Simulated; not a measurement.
# RhCe2In7, PBE: a self-consistent calculation at fixed positions

Program: an electronic-structure code (development build), plane waves with its own PAW datasets. The cell is a crystal's, with a point defect. It was generated, and needn't be a real material.

## Input

Lengths are in Å, energies in eV and positions fractional. Keys for the starting density, mixing and convergence are left out.

```yaml
crystal:
  lattice:
    - [4.689594, 0.056225, 0.132637]
    - [0.056225, 4.456042, -0.063235]
    - [0.348063, -0.165938, 11.75515]
  atoms:
    - { symbol: Rh, position: [0.996949, 0.000197, 0.004212] }
    - { symbol: Ce, position: [0.987478, 0.988549, 0.308825] }
    - { symbol: Ce, position: [0.988131, 0.007302, 0.693694] }
    - { symbol: In, position: [0.501098, 0.997066, 0.499156] }
    - { symbol: In, position: [0.009655, 0.476598, 0.498868] }
    - { symbol: In, position: [0.000856, 0.503406, 0.121143] }
    - { symbol: In, position: [0.515618, 0.003915, 0.883352] }
    - { symbol: In, position: [0.023305, 0.480418, 0.878463] }
    - { symbol: In, position: [0.500118, 0.486143, 0.305228] }
    - { symbol: In, position: [0.489027, 0.492086, 0.700695] }
kpoints:
  mp_grid: { grid: [4, 4, 2], shift: [0.5, 0.5, 0.5] }
magnetization:
  spin_polarized: false
scf:
  occupations: { method: fermi_dirac }
  lower_state_search: "off"
hamiltonian:
  pseudopotentials: { kind: paw }
  xc: pbe
basis:
  ecutwfc: 420
```

## Result

- Free energy: -58741.3091 eV per cell, -5874.1309 eV per atom (its zero depends on the PAW datasets)
- Energy extrapolated to zero smearing: -58741.0676 eV per cell
- Valence electrons: 132
- k-points at the start of the run: 16
- Spin: not polarised

Electrons near each atom are the smooth valence density's integral over a sphere (radii in Å: Rh 1.40, Ce 1.40, In 1.40). The spheres may overlap, only waves up to 11 Å⁻¹ are summed, and the values aren't ionic charges.

| Atom | Electrons |
|---|---|
| Rh 1 | 16.32 |
| Ce 2 | 9.41 |
| Ce 3 | 9.46 |
| In 4 | 11.54 |
| In 5 | 11.56 |
| In 6 | 11.63 |
| In 7 | 11.53 |
| In 8 | 11.67 |
| In 9 | 11.52 |
| In 10 | 11.57 |

Long-wave Fourier components of the smooth valence density, as its integral over the cell times exp(-iG·r), in electrons:

| h k l | d, Å | Re | Im |
|---|---|---|---|
| 0 0 1 | 11.737 | 2.89 | 7.96 |
| 0 0 2 | 5.868 | 8.13 | 11.2 |
| 1 0 0 | 4.682 | 19.5 | -0.28 |
| 0 1 0 | 4.454 | -0.65 | -3.69 |
| 1 0 1 | 4.439 | 22.6 | -6.78 |
| 1 0 -1 | 4.264 | 20.3 | 7.06 |
| 0 1 -1 | 4.205 | 6.17 | -5.35 |
| 0 1 1 | 4.124 | 9.27 | 6.69 |
| 0 0 3 | 3.912 | 4.03 | 4.72 |
| 1 0 2 | 3.769 | 17.2 | -10.4 |
| 0 1 -2 | 3.599 | 16.2 | -8.02 |
| 1 0 -2 | 3.560 | 17.0 | 9.10 |
| 0 1 2 | 3.498 | 18.5 | 7.18 |
| 1 1 0 | 3.269 | -2.63 | 3.38 |

This state isn't known to be the ground state.
